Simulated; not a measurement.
# Se7Mg2Sc4, PBE: a self-consistent calculation at fixed positions

Program: an electronic-structure code (development build), plane waves with its own PAW datasets. The cell is a crystal's, with a point defect. It was generated, and needn't be a real material.

## Input

Lengths are in Å, energies in eV and positions fractional. Keys for the starting density, mixing and convergence are left out.

```yaml
crystal:
  lattice:
    - [0.011972, 5.569467, 5.630127]
    - [5.558974, 0.063723, 5.578377]
    - [5.495441, 5.454183, 0.127256]
  atoms:
    - { symbol: Se, position: [0.345313, 0.382992, 0.382083] }
    - { symbol: Se, position: [0.399434, 0.88315, 0.846464] }
    - { symbol: Se, position: [0.379857, 0.413437, 0.8594] }
    - { symbol: Se, position: [0.900014, 0.406295, 0.811403] }
    - { symbol: Se, position: [0.860389, 0.41371, 0.352084] }
    - { symbol: Se, position: [0.365776, 0.877429, 0.413674] }
    - { symbol: Se, position: [0.880533, 0.874727, 0.368128] }
    - { symbol: Mg, position: [0.017087, 0.977817, 0.979428] }
    - { symbol: Mg, position: [0.237379, 0.299485, 0.192883] }
    - { symbol: Sc, position: [0.61776, 0.580345, 0.66196] }
    - { symbol: Sc, position: [0.123992, 0.630023, 0.608889] }
    - { symbol: Sc, position: [0.66152, 0.601023, 0.149974] }
    - { symbol: Sc, position: [0.613038, 0.135441, 0.621654] }
kpoints:
  mp_grid: { grid: [3, 3, 3], shift: [0.5, 0.0, 0.5] }
magnetization:
  spin_polarized: false
scf:
  occupations: { method: fermi_dirac }
  lower_state_search: "off"
hamiltonian:
  pseudopotentials: { kind: paw }
  xc: pbe
basis:
  ecutwfc: 420
```

## Result

- Free energy: -50688.3500 eV per cell, -3899.1038 eV per atom (its zero depends on the PAW datasets)
- Energy extrapolated to zero smearing: -50688.2914 eV per cell
- Valence electrons: 176
- k-points at the start of the run: 14
- Spin: not polarised

Electrons near each atom are the smooth valence density's integral over a sphere (radii in Å: Se 1.40, Mg 1.40, Sc 1.40). The spheres may overlap, only waves up to 11 Å⁻¹ are summed, and the values aren't ionic charges.

| Atom | Electrons |
|---|---|
| Se 1 | 15.11 |
| Se 2 | 15.13 |
| Se 3 | 15.47 |
| Se 4 | 15.21 |
| Se 5 | 15.40 |
| Se 6 | 15.04 |
| Se 7 | 15.11 |
| Mg 8 | 8.94 |
| Mg 9 | 9.46 |
| Sc 10 | 9.83 |
| Sc 11 | 9.56 |
| Sc 12 | 9.61 |
| Sc 13 | 9.37 |

Long-wave Fourier components of the smooth valence density, as its integral over the cell times exp(-iG·r), in electrons:

| h k l | d, Å | Re | Im |
|---|---|---|---|
| 1 1 1 | 6.444 | 9.05 | -6.87 |
| 1 0 0 | 6.426 | -11.3 | -7.91 |
| 0 1 0 | 6.345 | -26.0 | 0.08 |
| 0 0 1 | 6.249 | -20.2 | 2.45 |
| 1 1 0 | 5.538 | -4.48 | -10.8 |
| 0 1 1 | 5.521 | -0.05 | -11.7 |
| 1 0 1 | 5.478 | 4.33 | -18.4 |
| 2 1 1 | 3.959 | 27.5 | -10.8 |
| 1 2 1 | 3.937 | 27.2 | -7.08 |
| 1 -1 0 | 3.907 | 1.72 | -4.07 |
| 1 0 -1 | 3.883 | 0.23 | 7.14 |
| 1 1 2 | 3.870 | 24.6 | 14.9 |
| 0 1 -1 | 3.833 | 2.66 | -2.44 |
| 2 2 1 | 3.376 | 22.1 | 4.83 |

This state isn't known to be the ground state.
